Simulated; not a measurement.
# Se8SnMo6, a composed functional: a self-consistent calculation at fixed positions

Program: an electronic-structure code (development build), plane waves with its own PAW datasets. The cell is a known structure type with other elements put in, then strained and with its atoms displaced. It was generated, and needn't be a real material.

## Input

Lengths are in Å, energies in eV and positions fractional. Keys for the starting density, mixing and convergence are left out.

```yaml
crystal:
  lattice:
    - [6.717019, 0.222002, -0.209266]
    - [0.257174, 6.676134, -0.061819]
    - [-0.172929, -0.024789, 6.727408]
  atoms:
    - { symbol: Se, position: [0.370277, 0.111879, 0.745405] }
    - { symbol: Se, position: [0.737696, 0.368297, 0.117999] }
    - { symbol: Se, position: [0.129757, 0.732707, 0.374793] }
    - { symbol: Se, position: [0.608613, 0.872404, 0.285568] }
    - { symbol: Se, position: [0.249624, 0.619273, 0.88276] }
    - { symbol: Se, position: [0.893081, 0.252925, 0.606514] }
    - { symbol: Se, position: [0.229016, 0.220398, 0.264714] }
    - { symbol: Se, position: [0.767742, 0.763375, 0.768415] }
    - { symbol: Sn, position: [0.978641, 0.993209, 0.994501] }
    - { symbol: Mo, position: [0.243919, 0.451704, 0.541118] }
    - { symbol: Mo, position: [0.569636, 0.215421, 0.41383] }
    - { symbol: Mo, position: [0.413747, 0.568755, 0.246643] }
    - { symbol: Mo, position: [0.776057, 0.592458, 0.439909] }
    - { symbol: Mo, position: [0.445051, 0.757589, 0.586621] }
    - { symbol: Mo, position: [0.5814, 0.427154, 0.753217] }
kpoints:
  mp_grid: { grid: [3, 3, 3], shift: [0.5, 0.5, 0.5] }
magnetization:
  spin_polarized: false
scf:
  occupations: { method: fermi_dirac }
  lower_state_search: "off"
hamiltonian:
  pseudopotentials: { kind: paw }
  xc: { exchange: r2scan, correlation: pbe }
basis:
  ecutwfc: 500
```

## Result

- Free energy: -79667.5901 eV per cell, -5311.1727 eV per atom (its zero depends on the PAW datasets)
- Energy extrapolated to zero smearing: -79667.5004 eV per cell
- Valence electrons: 226
- k-points at the start of the run: 14
- Spin: not polarised

Electrons near each atom are the smooth valence density's integral over a sphere (radii in Å: Se 1.40, Sn 1.40, Mo 1.40). The spheres may overlap, only waves up to 11 Å⁻¹ are summed, and the values aren't ionic charges.

| Atom | Electrons |
|---|---|
| Se 1 | 15.16 |
| Se 2 | 15.25 |
| Se 3 | 15.65 |
| Se 4 | 15.57 |
| Se 5 | 15.25 |
| Se 6 | 15.26 |
| Se 7 | 15.32 |
| Se 8 | 15.40 |
| Sn 9 | 12.00 |
| Mo 10 | 13.27 |
| Mo 11 | 12.90 |
| Mo 12 | 13.10 |
| Mo 13 | 12.97 |
| Mo 14 | 13.18 |
| Mo 15 | 12.89 |

Long-wave Fourier components of the smooth valence density, as its integral over the cell times exp(-iG·r), in electrons:

| h k l | d, Å | Re | Im |
|---|---|---|---|
| 0 0 1 | 6.718 | -35.1 | -1.90 |
| 1 0 0 | 6.696 | -26.7 | -0.83 |
| 0 1 0 | 6.664 | -25.8 | 3.90 |
| 1 1 0 | 4.901 | 10.9 | 1.32 |
| 1 0 -1 | 4.881 | 15.3 | 1.79 |
| 0 1 -1 | 4.755 | 13.3 | -1.16 |
| 0 1 1 | 4.708 | 8.85 | -0.23 |
| 1 0 1 | 4.615 | 9.76 | 3.43 |
| 1 -1 0 | 4.564 | 6.70 | 4.08 |
| 1 1 -1 | 4.054 | 18.2 | 2.90 |
| 1 1 1 | 3.871 | 20.3 | 2.15 |
| 1 -1 -1 | 3.832 | 10.4 | -8.80 |
| 1 -1 1 | 3.721 | 14.8 | -2.40 |
| 0 0 2 | 3.359 | -26.6 | 11.7 |

This state isn't known to be the ground state.
